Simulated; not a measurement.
# CuS2, HSE06: a self-consistent calculation at fixed positions

Program: an electronic-structure code (development build), plane waves with its own PAW datasets. The cell is a known structure type with other elements put in, at an estimated volume. It was generated, and needn't be a real material.

## Input

Lengths are in Å, energies in eV and positions fractional. Keys for the starting density, mixing and convergence are left out.

```yaml
crystal:
  lattice:
    - [1.56916744, 2.71787802, 0.0]
    - [-1.56916744, 2.71787802, 0.0]
    - [-1.56916744, 0.90595631, 6.068111]
  atoms:
    - { symbol: Cu, position: [0.0, 0.0, 0.0], spin: 1.0 }
    - { symbol: S, position: [0.25, 0.5, 0.75] }
    - { symbol: S, position: [0.417, 0.166, 0.251] }
kpoints:
  mp_grid: { grid: [4, 4, 2], shift: [0, 0, 0] }
magnetization:
  spin_polarized: true
scf:
  occupations: { method: fermi_dirac, width: 0.0327 }
hamiltonian:
  pseudopotentials: { kind: paw }
  xc: hse06
basis:
  ecutwfc: 420
```

## Result

The hybrid ran on the mesh above. Its free energy and density were then corrected to a 7×7×3 mesh, by adding the change that a PBE run showed between the two meshes.

- Free energy: -8427.4389 eV per cell, -2809.1463 eV per atom (its zero depends on the PAW datasets)
- Valence electrons: 31
- k-points at the start of the run: 14
- Spin: collinear
- Total spin moment of the cell: about -0.1 μB

Electrons near each atom are the smooth valence density's integral over a sphere (radii in Å: Cu 1.40, S 1.32). The spheres may overlap, only waves up to 11 Å⁻¹ are summed, and the values aren't ionic charges. The spin moments are the program's own, from other spheres that don't overlap.

| Atom | Electrons | Spin moment, μB |
|---|---|---|
| Cu 1 | 18.95 | -0.03 |
| S 2 | 5.12 | -0.03 |
| S 3 | 5.12 | -0.04 |

Long-wave Fourier components of the smooth valence density, as its integral over the cell times exp(-iG·r), in electrons:

| h k l | d, Å | Re | Im |
|---|---|---|---|
| 0 0 1 | 6.068 | 17.6 | 0.00 |
| 0 0 2 | 3.034 | 9.37 | 0.03 |
| 1 0 0 | 2.688 | 12.0 | -3.04 |
| 0 1 1 | 2.688 | 12.0 | -3.03 |
| 1 1 0 | 2.688 | 12.0 | 3.04 |
| 0 1 0 | 2.604 | 12.6 | -1.64 |
| 1 0 -1 | 2.604 | 12.6 | -1.64 |
| 1 1 1 | 2.604 | 12.6 | 1.64 |
| 0 1 2 | 2.333 | 13.4 | 1.19 |
| 1 0 1 | 2.333 | 13.4 | 1.19 |
| 1 1 -1 | 2.333 | 13.4 | -1.19 |
| 0 1 -1 | 2.178 | 13.1 | 1.65 |
| 1 0 -2 | 2.178 | 13.1 | 1.66 |
| 1 1 2 | 2.178 | 13.1 | -1.66 |

This state isn't known to be the ground state.
